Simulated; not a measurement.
# Bi2Cd2I2Se4, a composed functional: a self-consistent calculation at fixed positions

Program: an electronic-structure code (development build), plane waves with its own PAW datasets. The cell is strained, with displaced atoms. It was generated, and needn't be a real material.

## Input

Lengths are in Å, energies in eV and positions fractional. Keys for the starting density, mixing and convergence are left out.

```yaml
crystal:
  lattice:
    - [0.013228, 4.089569, -0.013722]
    - [6.672375, -2.023235, -0.011445]
    - [0.180418, 0.033856, -9.926319]
  atoms:
    - { symbol: Bi, position: [0.289693, 0.551068, 0.292648] }
    - { symbol: Bi, position: [0.735482, 0.448475, 0.71591] }
    - { symbol: Cd, position: [0.023731, 0.979057, 0.510842] }
    - { symbol: Cd, position: [0.98762, 0.017003, 0.011015] }
    - { symbol: I, position: [0.3316, 0.717466, 0.926404] }
    - { symbol: I, position: [0.601979, 0.317352, 0.065228] }
    - { symbol: Se, position: [0.955328, 0.823988, 0.27989] }
    - { symbol: Se, position: [0.099136, 0.08564, 0.752989] }
    - { symbol: Se, position: [0.409792, 0.708388, 0.536256] }
    - { symbol: Se, position: [0.564009, 0.225676, 0.434181] }
kpoints:
  mp_grid: { grid: [4, 2, 1], shift: [0, 0, 0] }
magnetization:
  spin_polarized: false
scf:
  occupations: { method: cold, width: 0.013 }
hamiltonian:
  pseudopotentials: { kind: paw }
  xc: { exchange: pbe, correlation: pbe, exx: { coeff: 0.329 } }
basis:
  ecutwfc: 420
```

## Result

The hybrid ran on the mesh above. Its free energy and density were then corrected to a 5×3×2 mesh, by adding the change that a PBE run showed between the two meshes.

- Free energy: -78233.6508 eV per cell, -7823.3651 eV per atom (its zero depends on the PAW datasets)
- Valence electrons: 168
- k-points at the start of the run: 6
- Spin: not polarised

Electrons near each atom are the smooth valence density's integral over a sphere (radii in Å: Bi 1.40, Cd 1.40, I 1.40, Se 1.40). The spheres may overlap, only waves up to 11 Å⁻¹ are summed, and the values aren't ionic charges.

| Atom | Electrons |
|---|---|
| Bi 1 | 12.68 |
| Bi 2 | 12.45 |
| Cd 3 | 18.91 |
| Cd 4 | 18.63 |
| I 5 | 15.14 |
| I 6 | 15.16 |
| Se 7 | 15.13 |
| Se 8 | 15.02 |
| Se 9 | 15.07 |
| Se 10 | 15.01 |

Long-wave Fourier components of the smooth valence density, as its integral over the cell times exp(-iG·r), in electrons:

| h k l | d, Å | Re | Im |
|---|---|---|---|
| 0 0 1 | 9.926 | -9.18 | -1.51 |
| 0 1 0 | 6.678 | 20.3 | 6.58 |
| 0 1 1 | 5.595 | 4.62 | -1.47 |
| 0 1 -1 | 5.488 | -8.46 | -11.8 |
| 0 0 2 | 4.963 | 26.3 | 7.05 |
| 0 1 2 | 4.024 | 14.5 | 0.57 |
| 0 1 -2 | 3.944 | 34.4 | -3.28 |
| 1 0 0 | 3.917 | 11.7 | -9.94 |
| 1 -1 0 | 3.903 | 25.9 | -14.1 |
| 1 0 1 | 3.659 | 9.05 | 5.42 |
| 1 -1 1 | 3.633 | -5.49 | 3.88 |
| 1 -1 -1 | 3.632 | 3.12 | 1.28 |
| 1 0 -1 | 3.628 | 1.72 | -0.81 |
| 0 2 0 | 3.339 | 1.56 | -5.72 |

This state isn't known to be the ground state.
